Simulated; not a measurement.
# Mn4La2, PBE: a self-consistent calculation at fixed positions

Program: an electronic-structure code (development build), plane waves with its own PAW datasets. The cell is a known structure type with other elements put in, then strained and with its atoms displaced. It was generated, and needn't be a real material.

## Input

Lengths are in Å, energies in eV and positions fractional. Keys for the starting density, mixing and convergence are left out.

```yaml
crystal:
  lattice:
    - [0.02795, 3.733818, 3.790874]
    - [3.718059, 0.05044, 3.768384]
    - [3.74086, 3.73413, 0.027638]
  atoms:
    - { symbol: Mn, position: [0.621372, 0.607001, 0.642756] }
    - { symbol: Mn, position: [0.098474, 0.643125, 0.606314] }
    - { symbol: Mn, position: [0.628018, 0.628799, 0.136023] }
    - { symbol: Mn, position: [0.649259, 0.134712, 0.617863] }
    - { symbol: La, position: [0.002825, 0.998602, 0.008622] }
    - { symbol: La, position: [0.256651, 0.226645, 0.262772] }
kpoints:
  mp_grid: { grid: [4, 4, 4], shift: [0.5, 0.5, 0.0] }
magnetization:
  spin_polarized: false
scf:
  occupations: { method: fermi_dirac }
  lower_state_search: "off"
hamiltonian:
  pseudopotentials: { kind: paw }
  xc: pbe
basis:
  ecutwfc: 420
```

## Result

- Free energy: -28092.9955 eV per cell, -4682.1659 eV per atom (its zero depends on the PAW datasets)
- Energy extrapolated to zero smearing: -28092.7861 eV per cell
- Valence electrons: 82
- k-points at the start of the run: 32
- Spin: not polarised

Electrons near each atom are the smooth valence density's integral over a sphere (radii in Å: Mn 1.40, La 1.40). The spheres may overlap, only waves up to 11 Å⁻¹ are summed, and the values aren't ionic charges.

| Atom | Electrons |
|---|---|
| Mn 1 | 14.61 |
| Mn 2 | 14.62 |
| Mn 3 | 14.60 |
| Mn 4 | 14.64 |
| La 5 | 8.51 |
| La 6 | 8.51 |

Long-wave Fourier components of the smooth valence density, as its integral over the cell times exp(-iG·r), in electrons:

| h k l | d, Å | Re | Im |
|---|---|---|---|
| 1 1 1 | 4.348 | -12.1 | -9.95 |
| 0 0 1 | 4.305 | -12.5 | 9.53 |
| 1 0 0 | 4.304 | -8.55 | 13.7 |
| 0 1 0 | 4.270 | -10.3 | 10.7 |
| 1 1 0 | 3.766 | 3.02 | -0.81 |
| 0 1 1 | 3.715 | 1.35 | -0.68 |
| 1 0 1 | 3.708 | -4.54 | -0.13 |
| 2 1 1 | 2.660 | 6.29 | -8.24 |
| 1 2 1 | 2.646 | 6.45 | 0.47 |
| 1 0 -1 | 2.643 | 6.00 | -1.37 |
| 1 1 2 | 2.643 | 5.92 | 3.53 |
| 0 1 -1 | 2.625 | 5.62 | 1.38 |
| 1 -1 0 | 2.607 | 6.36 | -3.25 |
| 2 2 1 | 2.277 | 14.7 | -12.7 |

This state isn't known to be the ground state.
